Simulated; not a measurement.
# Au10Ag2, PBE: a self-consistent calculation at fixed positions

Program: an electronic-structure code (development build), plane waves with its own PAW datasets. The cell is disordered. It was generated, and needn't be a real material.

## Input

Lengths are in Å, energies in eV and positions fractional. Keys for the starting density, mixing and convergence are left out.

```yaml
crystal:
  lattice:
    - [7.676344, -0.057859, -0.739401]
    - [-0.911779, 5.275715, -0.873099]
    - [0.170178, -0.253355, 5.852003]
  atoms:
    - { symbol: Au, position: [0.185321, 0.592438, 0.217126] }
    - { symbol: Au, position: [0.512504, 0.503534, 0.350022] }
    - { symbol: Au, position: [0.970871, 0.359177, 0.818999] }
    - { symbol: Au, position: [0.916368, 0.636939, 0.494236] }
    - { symbol: Au, position: [0.253804, 0.854869, 0.670034] }
    - { symbol: Au, position: [0.130208, 0.074257, 0.070749] }
    - { symbol: Au, position: [0.67727, 0.924576, 0.670384] }
    - { symbol: Au, position: [0.463647, 0.986815, 0.305574] }
    - { symbol: Ag, position: [0.816542, 0.744473, 0.068184] }
    - { symbol: Ag, position: [0.455389, 0.589662, 0.904614] }
    - { symbol: Au, position: [0.225838, 0.293413, 0.529655] }
    - { symbol: Au, position: [0.730953, 0.227846, 0.108689] }
kpoints:
  mp_grid: { grid: [3, 4, 3], shift: [0.0, 0.0, 0.5] }
magnetization:
  spin_polarized: false
scf:
  occupations: { method: fermi_dirac }
  lower_state_search: "off"
hamiltonian:
  pseudopotentials: { kind: paw }
  xc: pbe
basis:
  ecutwfc: 420
```

## Result

- Free energy: -146672.0575 eV per cell, -12222.6715 eV per atom (its zero depends on the PAW datasets)
- Energy extrapolated to zero smearing: -146672.0048 eV per cell
- Valence electrons: 228
- k-points at the start of the run: 19
- Spin: not polarised

Electrons near each atom are the smooth valence density's integral over a sphere (radii in Å: Au 1.40, Ag 1.40). The spheres may overlap, only waves up to 11 Å⁻¹ are summed, and the values aren't ionic charges.

| Atom | Electrons |
|---|---|
| Au 1 | 17.98 |
| Au 2 | 17.94 |
| Au 3 | 17.90 |
| Au 4 | 17.84 |
| Au 5 | 17.86 |
| Au 6 | 17.85 |
| Au 7 | 17.84 |
| Au 8 | 17.92 |
| Ag 9 | 18.07 |
| Ag 10 | 18.05 |
| Au 11 | 17.94 |
| Au 12 | 17.87 |

Long-wave Fourier components of the smooth valence density, as its integral over the cell times exp(-iG·r), in electrons:

| h k l | d, Å | Re | Im |
|---|---|---|---|
| 1 0 0 | 7.573 | -0.65 | -9.86 |
| 0 0 1 | 5.702 | 3.30 | -13.5 |
| 0 1 0 | 5.222 | -12.1 | 16.8 |
| 1 0 -1 | 4.799 | 11.9 | 4.72 |
| 1 -1 0 | 4.707 | -1.57 | 12.7 |
| 0 1 -1 | 4.362 | 6.23 | -13.4 |
| 1 0 1 | 4.345 | 9.70 | 30.3 |
| 1 1 0 | 3.982 | -13.5 | -6.94 |
| 1 -1 1 | 3.899 | -14.6 | 10.5 |
| 2 0 0 | 3.787 | -10.9 | -2.22 |
| 1 1 -1 | 3.672 | 13.2 | -7.27 |
| 0 1 1 | 3.486 | -1.38 | 0.45 |
| 1 -1 -1 | 3.410 | 24.8 | 10.7 |
| 2 -1 0 | 3.362 | -6.48 | -20.5 |

This state isn't known to be the ground state.
